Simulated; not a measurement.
# Ba3Mn3O9, PBE: a self-consistent calculation at fixed positions

Program: an electronic-structure code (development build), plane waves with its own PAW datasets. The cell is strained, with displaced atoms. It was generated, and needn't be a real material.

## Input

Lengths are in Å, energies in eV and positions fractional. Keys for the starting density, mixing and convergence are left out.

```yaml
crystal:
  lattice:
    - [2.832401, 4.961543, -0.008783]
    - [-2.834604, 4.962815, -0.017258]
    - [0.011188, -3.32666, 7.051789]
  atoms:
    - { symbol: Ba, position: [0.994282, 0.004003, 0.001552] }
    - { symbol: Ba, position: [0.208539, 0.222986, 0.654902] }
    - { symbol: Ba, position: [0.783058, 0.785476, 0.347133] }
    - { symbol: Mn, position: [0.500149, 0.502935, 0.500867] }
    - { symbol: Mn, position: [0.385652, 0.382442, 0.145256] }
    - { symbol: Mn, position: [0.614662, 0.615926, 0.8514] }
    - { symbol: O, position: [0.708207, 0.256981, 0.676354] }
    - { symbol: O, position: [0.705423, 0.712306, 0.672731] }
    - { symbol: O, position: [0.260677, 0.710513, 0.679882] }
    - { symbol: O, position: [0.286605, 0.749612, 0.326066] }
    - { symbol: O, position: [0.734108, 0.290848, 0.318179] }
    - { symbol: O, position: [0.298602, 0.291136, 0.325278] }
    - { symbol: O, position: [0.501014, 0.499825, 0.998503] }
    - { symbol: O, position: [0.001728, 0.493935, 0.998946] }
    - { symbol: O, position: [0.492501, 0.001946, 0.997969] }
kpoints:
  mp_grid: { grid: [4, 4, 3], shift: [0.5, 0.0, 0.5] }
magnetization:
  spin_polarized: false
scf:
  occupations: { method: fermi_dirac }
  lower_state_search: "off"
hamiltonian:
  pseudopotentials: { kind: paw }
  xc: pbe
basis:
  ecutwfc: 420
```

## Result

- Free energy: -34661.4629 eV per cell, -2310.7642 eV per atom (its zero depends on the PAW datasets)
- Energy extrapolated to zero smearing: -34661.2422 eV per cell
- Valence electrons: 129
- k-points at the start of the run: 24
- Spin: not polarised

Electrons near each atom are the smooth valence density's integral over a sphere (radii in Å: Ba 1.40, Mn 1.40, O 0.95). The spheres may overlap, only waves up to 11 Å⁻¹ are summed, and the values aren't ionic charges.

| Atom | Electrons |
|---|---|
| Ba 1 | 7.37 |
| Ba 2 | 7.38 |
| Ba 3 | 7.37 |
| Mn 4 | 15.86 |
| Mn 5 | 15.68 |
| Mn 6 | 15.66 |
| O 7 | 5.65 |
| O 8 | 5.64 |
| O 9 | 5.65 |
| O 10 | 5.63 |
| O 11 | 5.66 |
| O 12 | 5.65 |
| O 13 | 5.65 |
| O 14 | 5.64 |
| O 15 | 5.64 |

Long-wave Fourier components of the smooth valence density, as its integral over the cell times exp(-iG·r), in electrons:

| h k l | d, Å | Re | Im |
|---|---|---|---|
| 0 0 1 | 7.043 | 3.67 | 0.37 |
| 1 1 -1 | 4.836 | -33.9 | 0.12 |
| 1 0 0 | 4.792 | -34.5 | 0.03 |
| 0 1 0 | 4.788 | -33.6 | -0.31 |
| 1 1 0 | 4.482 | 16.9 | -0.23 |
| 0 1 -1 | 4.471 | 15.7 | -0.47 |
| 1 0 -1 | 4.460 | 15.3 | -0.29 |
| 1 1 -2 | 3.626 | -10.7 | -0.13 |
| 1 0 1 | 3.600 | -10.2 | -0.18 |
| 0 1 1 | 3.592 | -10.9 | -1.50 |
| 0 0 2 | 3.522 | 3.31 | -0.07 |
| 0 1 -2 | 3.215 | 9.26 | -0.35 |
| 1 1 1 | 3.209 | 10.2 | -0.03 |
| 1 0 -2 | 3.206 | 8.56 | -0.14 |

This state isn't known to be the ground state.
